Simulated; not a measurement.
# O4Na2Mn2, RPBE: a self-consistent calculation at fixed positions

Program: an electronic-structure code (development build), plane waves with its own PAW datasets. The cell is strained, with displaced atoms. It was generated, and needn't be a real material.

## Input

Lengths are in Å, energies in eV and positions fractional. Keys for the starting density, mixing and convergence are left out.

```yaml
crystal:
  lattice:
    - [4.706447, -0.078926, -0.066578]
    - [-0.04719, 2.907769, -0.022482]
    - [-0.088072, -0.049742, 6.254403]
  atoms:
    - { symbol: O, position: [0.247152, 0.765593, 0.877078] }
    - { symbol: O, position: [0.753278, 0.24399, 0.119437] }
    - { symbol: Na, position: [0.23437, 0.242512, 0.12018] }
    - { symbol: Na, position: [0.748875, 0.774083, 0.882713] }
    - { symbol: Mn, position: [0.256037, 0.236427, 0.630518] }
    - { symbol: Mn, position: [0.74927, 0.727094, 0.366696] }
    - { symbol: O, position: [0.264861, 0.751197, 0.376032] }
    - { symbol: O, position: [0.738358, 0.254923, 0.628501] }
kpoints:
  mp_grid: { grid: [4, 6, 3], shift: [0.0, 0.5, 0.5] }
magnetization:
  spin_polarized: false
scf:
  occupations: { method: fermi_dirac, width: 0.016 }
  lower_state_search: "off"
hamiltonian:
  pseudopotentials: { kind: paw }
  xc: rpbe
basis:
  ecutwfc: 420
```

## Result

- Free energy: -13059.0757 eV per cell, -1632.3845 eV per atom (its zero depends on the PAW datasets)
- Energy extrapolated to zero smearing: -13059.0681 eV per cell
- Valence electrons: 72
- k-points at the start of the run: 36
- Spin: not polarised

Electrons near each atom are the smooth valence density's integral over a sphere (radii in Å: O 0.95, Na 1.40, Mn 1.40). The spheres may overlap, only waves up to 11 Å⁻¹ are summed, and the values aren't ionic charges.

| Atom | Electrons |
|---|---|
| O 1 | 5.59 |
| O 2 | 5.60 |
| Na 3 | 8.93 |
| Na 4 | 8.98 |
| Mn 5 | 14.28 |
| Mn 6 | 14.24 |
| O 7 | 5.57 |
| O 8 | 5.56 |

Long-wave Fourier components of the smooth valence density, as the integral over the cell of the density times exp(-iG·r), in electrons:

| h k l | d, Å | Re | Im |
|---|---|---|---|
| 0 0 1 | 6.252 | -5.82 | -0.06 |
| 1 0 0 | 4.703 | -0.52 | 0.07 |
| 1 0 -1 | 3.811 | -5.50 | 1.18 |
| 1 0 1 | 3.708 | 8.46 | -0.32 |
| 0 0 2 | 3.126 | -0.49 | -0.03 |
| 0 1 0 | 2.906 | 1.22 | -0.15 |
| 0 1 -1 | 2.652 | -3.70 | -2.07 |
| 1 0 -2 | 2.638 | 15.3 | 0.28 |
| 0 1 1 | 2.619 | 7.12 | 2.12 |
| 1 0 2 | 2.570 | -15.0 | -0.58 |
| 1 -1 0 | 2.510 | 14.9 | -1.42 |
| 1 1 0 | 2.436 | -14.7 | -2.23 |
| 2 0 0 | 2.352 | -43.6 | -0.49 |
| 1 -1 -1 | 2.330 | -3.56 | 2.66 |

This state isn't known to be the ground state. Spin polarisation was switched off, and a magnetic state may lie much lower.
